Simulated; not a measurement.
# SEr2Cl6, a composed functional +U: a self-consistent calculation at fixed positions

Program: an electronic-structure code (development build), plane waves with its own PAW datasets. The cell is a known structure type with other elements put in, at an estimated volume. It was generated, and needn't be a real material.

## Input

Lengths are in Å, energies in eV and positions fractional. Keys for the starting density, mixing and convergence are left out.

```yaml
crystal:
  lattice:
    - [0.0, 6.926591, 0.0]
    - [6.926591, 0.0, 0.0]
    - [3.463296, 3.463296, -4.897883]
  atoms:
    - { symbol: S, position: [0.0, 0.0, 0.0] }
    - { symbol: Er, position: [0.25, 0.75, 0.5] }
    - { symbol: Er, position: [0.75, 0.25, 0.5] }
    - { symbol: Cl, position: [0.25, 0.25, 0.5] }
    - { symbol: Cl, position: [0.75, 0.75, 0.5] }
    - { symbol: Cl, position: [0.251, 0.251, 0.0] }
    - { symbol: Cl, position: [0.251, 0.749, 0.0] }
    - { symbol: Cl, position: [0.749, 0.749, 0.0] }
    - { symbol: Cl, position: [0.749, 0.251, 0.0] }
kpoints:
  mp_grid: { grid: [3, 3, 4], shift: [0.5, 0.5, 0.5] }
magnetization:
  spin_polarized: false
scf:
  occupations: { method: fermi_dirac }
hamiltonian:
  pseudopotentials: { kind: paw }
  xc: { exchange: { b88: 0.37, pbe: 0.63 }, correlation: pbesol }
  hubbard:
    projectors: all-electron-ortho-atomic
    sites: [{ species: Er, l: f, u_eff: 6.95 }]
basis:
  ecutwfc: 420
```

## Result

- Free energy: -31637.4736 eV per cell, -3515.2748 eV per atom (its zero depends on the PAW datasets)
- Energy extrapolated to zero smearing: -31637.3761 eV per cell
- Valence electrons: 92
- k-points at the start of the run: 12
- Spin: not polarised

Electrons near each atom are the smooth valence density's integral over a sphere (radii in Å: S 1.32, Er 1.40, Cl 1.28). The spheres may overlap, only waves up to 11 Å⁻¹ are summed, and the values aren't ionic charges.

| Atom | Electrons |
|---|---|
| S 1 | 5.13 |
| Er 2 | 19.79 |
| Er 3 | 19.79 |
| Cl 4 | 6.17 |
| Cl 5 | 6.17 |
| Cl 6 | 6.17 |
| Cl 7 | 6.17 |
| Cl 8 | 6.17 |
| Cl 9 | 6.17 |

Eigenvalues of the Hubbard occupation matrices (for one spin):

- Er 2 4f: 0.00 1.00 1.00 1.00 1.00 1.00 1.00
- Er 3 4f: 0.00 1.00 1.00 1.00 1.00 1.00 1.00

Long-wave Fourier components of the smooth valence density, as its integral over the cell times exp(-iG·r), in electrons:

| h k l | d, Å | Re | Im |
|---|---|---|---|
| 0 1 0 | 5.656 | 4.42 | 0.00 |
| 0 1 1 | 5.656 | 4.42 | 0.00 |
| 1 0 0 | 5.656 | 4.42 | 0.00 |
| 1 0 1 | 5.656 | 4.42 | 0.00 |
| 0 0 1 | 4.898 | -20.9 | 0.00 |
| 1 1 1 | 4.898 | -20.9 | 0.00 |
| 1 -1 0 | 4.898 | -20.9 | 0.00 |
| 1 1 0 | 3.463 | 26.3 | 0.00 |
| 1 -1 1 | 3.463 | 26.3 | 0.00 |
| 1 -1 -1 | 3.463 | 26.3 | 0.00 |
| 1 1 2 | 3.463 | 26.3 | 0.00 |
| 0 2 1 | 3.463 | 26.3 | 0.00 |
| 2 0 1 | 3.463 | 26.3 | 0.00 |
| 0 1 2 | 2.954 | 2.33 | 0.00 |

This state isn't known to be the ground state.
